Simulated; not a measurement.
# SbCr3O, a composed functional: a self-consistent calculation at fixed positions

Program: an electronic-structure code (development build), plane waves with its own PAW datasets. The cell is a known structure type with other elements put in, then strained and with its atoms displaced. It was generated, and needn't be a real material.

## Input

Lengths are in Å, energies in eV and positions fractional. Keys for the starting density, mixing and convergence are left out.

```yaml
crystal:
  lattice:
    - [4.426038, -0.008517, 0.016784]
    - [-0.008517, 4.419665, 0.035356]
    - [0.016784, 0.035356, 4.346342]
  atoms:
    - { symbol: Sb, position: [0.502022, 0.503106, 0.491457] }
    - { symbol: Cr, position: [0.508421, 0.018225, 0.966131] }
    - { symbol: Cr, position: [0.0141, 0.506401, 0.039048] }
    - { symbol: Cr, position: [0.003499, 0.97776, 0.467675] }
    - { symbol: O, position: [0.981431, 0.96603, 0.028893] }
kpoints:
  mp_grid: { grid: [4, 4, 4], shift: [0.0, 0.5, 0.5] }
magnetization:
  spin_polarized: true
scf:
  occupations: { method: fermi_dirac }
hamiltonian:
  pseudopotentials: { kind: paw }
  xc: { exchange: r2scan, correlation: pbe }
basis:
  ecutwfc: 500
```

## Result

- Free energy: -17214.3689 eV per cell, -3442.8738 eV per atom (its zero depends on the PAW datasets)
- Energy extrapolated to zero smearing: -17214.3198 eV per cell
- Valence electrons: 63
- k-points at the start of the run: 32
- Spin: collinear
- Total spin moment of the cell: about 4.3 μB

Electrons near each atom are the smooth valence density's integral over a sphere (radii in Å: Sb 1.40, Cr 1.40, O 0.95). The spheres may overlap, only waves up to 11 Å⁻¹ are summed, and the values aren't ionic charges. The spin moments are the program's own, from other spheres that don't overlap.

| Atom | Electrons | Spin moment, μB |
|---|---|---|
| Sb 1 | 13.17 | -0.06 |
| Cr 2 | 13.00 | 3.32 |
| Cr 3 | 13.09 | 3.19 |
| Cr 4 | 13.22 | -2.93 |
| O 5 | 5.76 | -0.03 |

Long-wave Fourier components of the smooth valence density, as its integral over the cell times exp(-iG·r), in electrons:

| h k l | d, Å | Re | Im |
|---|---|---|---|
| 1 0 0 | 4.426 | 5.02 | 0.10 |
| 0 1 0 | 4.419 | 4.80 | 2.09 |
| 0 0 1 | 4.346 | 4.63 | -4.24 |
| 1 -1 0 | 3.133 | 3.93 | -2.08 |
| 0 1 1 | 3.124 | 5.00 | 0.89 |
| 1 1 0 | 3.121 | 3.94 | 5.23 |
| 1 0 1 | 3.113 | 3.80 | -6.40 |
| 1 0 -1 | 3.089 | 4.29 | 6.96 |
| 0 1 -1 | 3.074 | 3.35 | -3.33 |
| 1 1 1 | 2.555 | -27.9 | 0.49 |
| 1 -1 -1 | 2.549 | -28.0 | 3.32 |
| 1 -1 1 | 2.534 | -28.1 | -1.76 |
| 1 1 -1 | 2.515 | -28.2 | 5.45 |
| 2 0 0 | 2.213 | 32.1 | -1.80 |

This state isn't known to be the ground state.
